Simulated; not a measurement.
# Li4Te2O6, PBE: a self-consistent calculation at fixed positions

Program: an electronic-structure code (development build), plane waves with its own PAW datasets. The cell is strained, with displaced atoms. It was generated, and needn't be a real material.

## Input

Lengths are in Å, energies in eV and positions fractional. Keys for the starting density, mixing and convergence are left out.

```yaml
crystal:
  lattice:
    - [5.196238, 0.103246, -0.151933]
    - [2.500586, -4.839859, 0.020088]
    - [1.760471, 0.301266, -12.906734]
  atoms:
    - { symbol: Li, position: [0.958191, 0.678569, 0.065012] }
    - { symbol: Li, position: [0.356056, 0.6808, 0.936301] }
    - { symbol: Li, position: [0.037904, 0.318617, 0.936358] }
    - { symbol: Li, position: [0.645789, 0.324678, 0.06128] }
    - { symbol: Te, position: [0.258911, 0.997949, 0.16084] }
    - { symbol: Te, position: [0.747802, 0.001761, 0.840527] }
    - { symbol: O, position: [0.327486, 0.695617, 0.081471] }
    - { symbol: O, position: [0.97011, 0.706546, 0.920182] }
    - { symbol: O, position: [0.662765, 0.297651, 0.913235] }
    - { symbol: O, position: [0.030966, 0.305776, 0.082337] }
    - { symbol: O, position: [0.635956, 0.000572, 0.138859] }
    - { symbol: O, position: [0.371872, 0.999929, 0.865653] }
kpoints:
  mp_grid: { grid: [4, 4, 2], shift: [0.5, 0.0, 0.5] }
magnetization:
  spin_polarized: false
scf:
  occupations: { method: fermi_dirac }
  lower_state_search: "off"
hamiltonian:
  pseudopotentials: { kind: paw }
  xc: pbe
basis:
  ecutwfc: 420
```

## Result

- Free energy: -18187.5369 eV per cell, -1515.6281 eV per atom (its zero depends on the PAW datasets)
- Energy extrapolated to zero smearing: -18187.5369 eV per cell
- Valence electrons: 80
- k-points at the start of the run: 16
- Spin: not polarised

Electrons near each atom are the smooth valence density's integral over a sphere (radii in Å: Li 1.40, Te 1.40, O 0.95). The spheres may overlap, only waves up to 11 Å⁻¹ are summed, and the values aren't ionic charges.

| Atom | Electrons |
|---|---|
| Li 1 | 3.83 |
| Li 2 | 3.71 |
| Li 3 | 3.61 |
| Li 4 | 3.55 |
| Te 5 | 14.62 |
| Te 6 | 14.97 |
| O 7 | 5.78 |
| O 8 | 5.74 |
| O 9 | 5.87 |
| O 10 | 5.71 |
| O 11 | 5.66 |
| O 12 | 5.68 |

Long-wave Fourier components of the smooth valence density, as its integral over the cell times exp(-iG·r), in electrons:

| h k l | d, Å | Re | Im |
|---|---|---|---|
| 0 0 1 | 12.842 | 55.5 | -0.07 |
| 0 0 2 | 6.421 | 5.37 | 0.27 |
| 0 1 0 | 4.886 | 25.1 | 0.11 |
| 0 1 -1 | 4.627 | 10.1 | 0.01 |
| 1 0 0 | 4.603 | -1.21 | 0.05 |
| 1 0 1 | 4.579 | -17.2 | -0.05 |
| 0 1 1 | 4.508 | 10.8 | 0.38 |
| 1 1 0 | 4.478 | -0.94 | 0.83 |
| 1 1 1 | 4.402 | -16.9 | 1.36 |
| 0 0 3 | 4.281 | -28.6 | 0.68 |
| 1 0 -1 | 4.123 | 18.1 | -0.07 |
| 1 1 -1 | 4.074 | 18.0 | -0.02 |
| 1 0 2 | 4.072 | -14.0 | -0.62 |
| 0 1 -2 | 3.964 | -17.6 | -0.30 |

This state isn't known to be the ground state.
